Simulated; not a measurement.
# La2Ni2ONP2, PBE: a self-consistent calculation at fixed positions

Program: an electronic-structure code (development build), plane waves with its own PAW datasets. The cell is a crystal's, with a point defect. It was generated, and needn't be a real material.

## Input

Lengths are in Å, energies in eV and positions fractional. Keys for the starting density, mixing and convergence are left out.

```yaml
crystal:
  lattice:
    - [4.254888, -0.105187, 0.051762]
    - [-0.105187, 4.06723, -0.054918]
    - [0.103624, -0.109941, 8.015578]
  atoms:
    - { symbol: La, position: [0.256187, 0.251451, 0.139753] }
    - { symbol: La, position: [0.765852, 0.761483, 0.847716] }
    - { symbol: Ni, position: [0.72843, 0.2743, 0.504446] }
    - { symbol: Ni, position: [0.248576, 0.76355, 0.521679] }
    - { symbol: O, position: [0.751758, 0.23883, 0.009601] }
    - { symbol: "N", position: [0.243183, 0.742656, 0.012022] }
    - { symbol: P, position: [0.243548, 0.265357, 0.617203] }
    - { symbol: P, position: [0.732956, 0.744557, 0.382086] }
kpoints:
  mp_grid: { grid: [4, 5, 3], shift: [0.0, 0.5, 0.5] }
magnetization:
  spin_polarized: false
scf:
  occupations: { method: fermi_dirac }
  lower_state_search: "off"
hamiltonian:
  pseudopotentials: { kind: paw }
  xc: pbe
basis:
  ecutwfc: 420
```

## Result

- Free energy: -26650.3965 eV per cell, -3331.2996 eV per atom (its zero depends on the PAW datasets)
- Energy extrapolated to zero smearing: -26650.3373 eV per cell
- Valence electrons: 79
- k-points at the start of the run: 31
- Spin: not polarised

Electrons near each atom are the smooth valence density's integral over a sphere (radii in Å: La 1.40, Ni 1.38, O 0.95, N 1.02, P 1.39). The spheres may overlap, only waves up to 11 Å⁻¹ are summed, and the values aren't ionic charges.

| Atom | Electrons |
|---|---|
| La 1 | 8.45 |
| La 2 | 8.27 |
| Ni 3 | 17.93 |
| Ni 4 | 17.95 |
| O 5 | 5.69 |
| N 6 | 4.82 |
| P 7 | 4.85 |
| P 8 | 4.61 |

Long-wave Fourier components of the smooth valence density, as its integral over the cell times exp(-iG·r), in electrons:

| h k l | d, Å | Re | Im |
|---|---|---|---|
| 0 0 1 | 8.012 | -18.6 | 2.50 |
| 1 0 0 | 4.250 | -1.53 | 0.73 |
| 0 1 0 | 4.062 | -0.86 | -0.87 |
| 0 0 2 | 4.006 | 36.6 | -6.53 |
| 1 0 1 | 3.792 | -1.32 | 1.49 |
| 1 0 -1 | 3.717 | 6.08 | -0.17 |
| 0 1 -1 | 3.662 | 8.44 | -1.68 |
| 0 1 1 | 3.585 | -5.10 | -0.98 |
| 1 -1 0 | 3.013 | -23.0 | -4.66 |
| 1 0 2 | 2.951 | -15.4 | 1.14 |
| 0 1 -2 | 2.891 | 6.77 | -2.16 |
| 1 0 -2 | 2.881 | 11.6 | 0.56 |
| 1 1 0 | 2.866 | 23.8 | -0.02 |
| 1 -1 1 | 2.855 | 20.5 | 3.56 |

This state isn't known to be the ground state.
